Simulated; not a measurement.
# MoNRb2Hg6, PBE: a self-consistent calculation at fixed positions

Program: an electronic-structure code (development build), plane waves with its own PAW datasets. The cell is a known structure type with other elements put in, at an estimated volume. It was generated, and needn't be a real material.

## Input

Lengths are in Å, energies in eV and positions fractional. Keys for the starting density, mixing and convergence are left out.

```yaml
crystal:
  lattice:
    - [0.0, 4.832785, 4.832785]
    - [4.832785, 0.0, 4.832785]
    - [4.832785, 4.832785, 0.0]
  atoms:
    - { symbol: Mo, position: [0.0, 0.0, 0.0] }
    - { symbol: "N", position: [0.5, 0.5, 0.5] }
    - { symbol: Rb, position: [0.25, 0.25, 0.25] }
    - { symbol: Rb, position: [0.75, 0.75, 0.75] }
    - { symbol: Hg, position: [0.773, 0.227, 0.227] }
    - { symbol: Hg, position: [0.227, 0.773, 0.227] }
    - { symbol: Hg, position: [0.227, 0.773, 0.773] }
    - { symbol: Hg, position: [0.773, 0.227, 0.773] }
    - { symbol: Hg, position: [0.227, 0.227, 0.773] }
    - { symbol: Hg, position: [0.773, 0.773, 0.227] }
kpoints:
  mp_grid: { grid: [3, 3, 3], shift: [0.0, 0.0, 0.0] }
magnetization:
  spin_polarized: true
  magnetic_field: 5.72
scf:
  occupations: { method: methfessel_paxton, width: 0.0163 }
hamiltonian:
  pseudopotentials: { kind: paw }
  xc: pbe
basis:
  ecutwfc: 420
```

## Result

- Free energy: -94740.0917 eV per cell, -9474.0092 eV per atom (its zero depends on the PAW datasets)
- Energy extrapolated to zero smearing: -94740.0915 eV per cell
- Valence electrons: 157
- k-points at the start of the run: 4
- Spin: collinear
- Total spin moment of the cell: about 1.0 μB

Electrons near each atom are the smooth valence density's integral over a sphere (radii in Å: Mo 1.40, N 1.02, Rb 1.40, Hg 1.40). The spheres may overlap, only waves up to 11 Å⁻¹ are summed, and the values aren't ionic charges. The spin moments are the program's own, from other spheres that don't overlap.

| Atom | Electrons | Spin moment, μB |
|---|---|---|
| Mo 1 | 15.15 | 0.26 |
| N 2 | 4.40 | 0.28 |
| Rb 3 | 7.53 | 0.00 |
| Rb 4 | 7.53 | 0.00 |
| Hg 5 | 18.98 | 0.03 |
| Hg 6 | 18.98 | 0.03 |
| Hg 7 | 18.98 | 0.03 |
| Hg 8 | 18.98 | 0.03 |
| Hg 9 | 18.98 | 0.03 |
| Hg 10 | 18.98 | 0.03 |

Long-wave Fourier components of the smooth valence density, as its integral over the cell times exp(-iG·r), in electrons:

| h k l | d, Å | Re | Im |
|---|---|---|---|
| 0 0 1 | 5.580 | 22.1 | 0.00 |
| 0 1 0 | 5.580 | 22.1 | 0.00 |
| 1 0 0 | 5.580 | 22.1 | 0.00 |
| 1 1 1 | 5.580 | 22.1 | 0.00 |
| 0 1 1 | 4.833 | 37.0 | 0.00 |
| 1 0 1 | 4.833 | 37.0 | 0.00 |
| 1 1 0 | 4.833 | 37.0 | 0.00 |
| 1 2 1 | 3.417 | -3.01 | 0.00 |
| 2 1 1 | 3.417 | -3.01 | 0.00 |
| 0 1 -1 | 3.417 | -3.01 | 0.00 |
| 1 0 -1 | 3.417 | -3.01 | 0.00 |
| 1 1 2 | 3.417 | -3.01 | 0.00 |
| 1 -1 0 | 3.417 | -3.01 | 0.00 |
| 0 1 2 | 2.914 | 1.01 | 0.00 |

This state isn't known to be the ground state.
